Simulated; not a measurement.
# P6Sn2, r2SCAN: a self-consistent calculation at fixed positions

Program: an electronic-structure code (development build), plane waves with its own PAW datasets. The cell matches entry 1527463 of the Crystallography Open Database, at 1.020 times its volume per atom.

## Input

Lengths are in Å, energies in eV and positions fractional. Keys for the starting density, mixing and convergence are left out.

```yaml
crystal:
  lattice:
    - [3.713944, 2.144247, 3.527626]
    - [-3.713944, 2.144247, 3.527626]
    - [0.0, -4.288495, 3.527626]
  atoms:
    - { symbol: P, position: [0.7967, 0.255, 0.7967] }
    - { symbol: P, position: [0.7967, 0.7967, 0.255] }
    - { symbol: P, position: [0.255, 0.7967, 0.7967] }
    - { symbol: P, position: [0.2033, 0.745, 0.2033] }
    - { symbol: P, position: [0.745, 0.2033, 0.2033] }
    - { symbol: P, position: [0.2033, 0.2033, 0.745] }
    - { symbol: Sn, position: [0.2576, 0.2576, 0.2576] }
    - { symbol: Sn, position: [0.7424, 0.7424, 0.7424] }
kpoints:
  mp_grid: { grid: [4, 4, 4], shift: [0.5, 0.5, 0.5] }
magnetization:
  spin_polarized: false
scf:
  occupations: { method: fermi_dirac, width: 0.109 }
  lower_state_search: "off"
hamiltonian:
  pseudopotentials: { kind: paw }
  xc: r2scan
basis:
  ecutwfc: 500
```

## Result

- Free energy: -16632.4699 eV per cell, -2079.0587 eV per atom (its zero depends on the PAW datasets)
- Energy extrapolated to zero smearing: -16632.4352 eV per cell
- Valence electrons: 58
- k-points at the start of the run: 10
- Spin: not polarised

Electrons near each atom are the smooth valence density's integral over a sphere (radii in Å: P 1.39, Sn 1.40). The spheres may overlap, only waves up to 11 Å⁻¹ are summed, and the values aren't ionic charges.

| Atom | Electrons |
|---|---|
| P 1 | 4.63 |
| P 2 | 4.63 |
| P 3 | 4.63 |
| P 4 | 4.63 |
| P 5 | 4.63 |
| P 6 | 4.63 |
| Sn 7 | 12.20 |
| Sn 8 | 12.20 |

Long-wave Fourier components of the smooth valence density, as its integral over the cell times exp(-iG·r), in electrons:

| h k l | d, Å | Re | Im |
|---|---|---|---|
| 0 0 1 | 5.497 | 2.90 | 0.00 |
| 0 1 0 | 5.497 | 2.90 | 0.00 |
| 1 0 0 | 5.497 | 2.90 | 0.00 |
| 1 1 0 | 4.087 | -14.0 | 0.00 |
| 0 1 1 | 4.087 | -14.0 | 0.00 |
| 1 0 1 | 4.087 | -14.0 | 0.00 |
| 0 1 -1 | 3.714 | 14.4 | 0.00 |
| 1 0 -1 | 3.714 | 14.4 | 0.00 |
| 1 -1 0 | 3.714 | 14.4 | 0.00 |
| 1 1 1 | 3.528 | 10.6 | 0.00 |
| 1 1 -1 | 3.077 | -3.01 | 0.00 |
| 1 -1 1 | 3.077 | -3.01 | 0.00 |
| 1 -1 -1 | 3.077 | -3.01 | 0.00 |
| 0 0 2 | 2.748 | -22.6 | 0.00 |

This state isn't known to be the ground state.
